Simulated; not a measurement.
# BaSm2CoO5, PBEsol: a self-consistent calculation at fixed positions

Program: an electronic-structure code (development build), plane waves with its own PAW datasets. The cell is strained, with displaced atoms. It was generated, and needn't be a real material.

## Input

Lengths are in Å, energies in eV and positions fractional. Keys for the starting density, mixing and convergence are left out.

```yaml
crystal:
  lattice:
    - [0.115215, 5.770159, -0.004299]
    - [3.711993, 0.073934, -0.031531]
    - [1.962312, 2.926308, -5.777438]
  atoms:
    - { symbol: Ba, position: [0.976957, 0.963523, 0.010114] }
    - { symbol: Sm, position: [0.69208, 0.19516, 0.592595] }
    - { symbol: Sm, position: [0.282538, 0.773938, 0.42699] }
    - { symbol: Co, position: [0.490485, 0.494848, 0.994144] }
    - { symbol: O, position: [0.49999, 0.014199, 0.990271] }
    - { symbol: O, position: [0.101362, 0.367773, 0.278579] }
    - { symbol: O, position: [0.595247, 0.366226, 0.300534] }
    - { symbol: O, position: [0.891406, 0.641594, 0.70354] }
    - { symbol: O, position: [0.398957, 0.635921, 0.710142] }
kpoints:
  mp_grid: { grid: [4, 5, 3], shift: [0.5, 0.0, 0.0] }
magnetization:
  spin_polarized: false
scf:
  occupations: { method: fermi_dirac }
  lower_state_search: "off"
hamiltonian:
  pseudopotentials: { kind: paw }
  xc: pbesol
basis:
  ecutwfc: 420
```

## Result

- Free energy: -30051.2589 eV per cell, -3339.0288 eV per atom (its zero depends on the PAW datasets)
- Energy extrapolated to zero smearing: -30050.5229 eV per cell
- Valence electrons: 89
- k-points at the start of the run: 30
- Spin: not polarised

Electrons near each atom are the smooth valence density's integral over a sphere (radii in Å: Ba 1.40, Sm 1.40, Co 1.39, O 0.95). The spheres may overlap, only waves up to 11 Å⁻¹ are summed, and the values aren't ionic charges.

| Atom | Electrons |
|---|---|
| Ba 1 | 7.39 |
| Sm 2 | 13.95 |
| Sm 3 | 13.93 |
| Co 4 | 17.24 |
| O 5 | 5.74 |
| O 6 | 5.60 |
| O 7 | 5.63 |
| O 8 | 5.64 |
| O 9 | 5.65 |

Long-wave Fourier components of the smooth valence density, as its integral over the cell times exp(-iG·r), in electrons:

| h k l | d, Å | Re | Im |
|---|---|---|---|
| 0 0 1 | 5.759 | -0.28 | 1.79 |
| 1 0 1 | 5.159 | -19.7 | -2.18 |
| 1 0 0 | 5.154 | -21.3 | -0.46 |
| 0 1 1 | 3.548 | -9.76 | -0.05 |
| 0 1 0 | 3.514 | -12.3 | 0.84 |
| 1 0 2 | 3.197 | -1.35 | -3.49 |
| 1 0 -1 | 3.194 | 0.18 | 2.38 |
| 1 1 1 | 3.178 | -6.75 | 0.86 |
| 1 -1 0 | 3.065 | -5.63 | -0.05 |
| 2 0 1 | 2.883 | 18.6 | 3.59 |
| 0 0 2 | 2.879 | 13.0 | -0.37 |
| 1 1 2 | 2.800 | 24.9 | 4.67 |
| 1 1 0 | 2.765 | 24.0 | 5.12 |
| 1 -1 -1 | 2.721 | 23.6 | 0.80 |

This state isn't known to be the ground state.
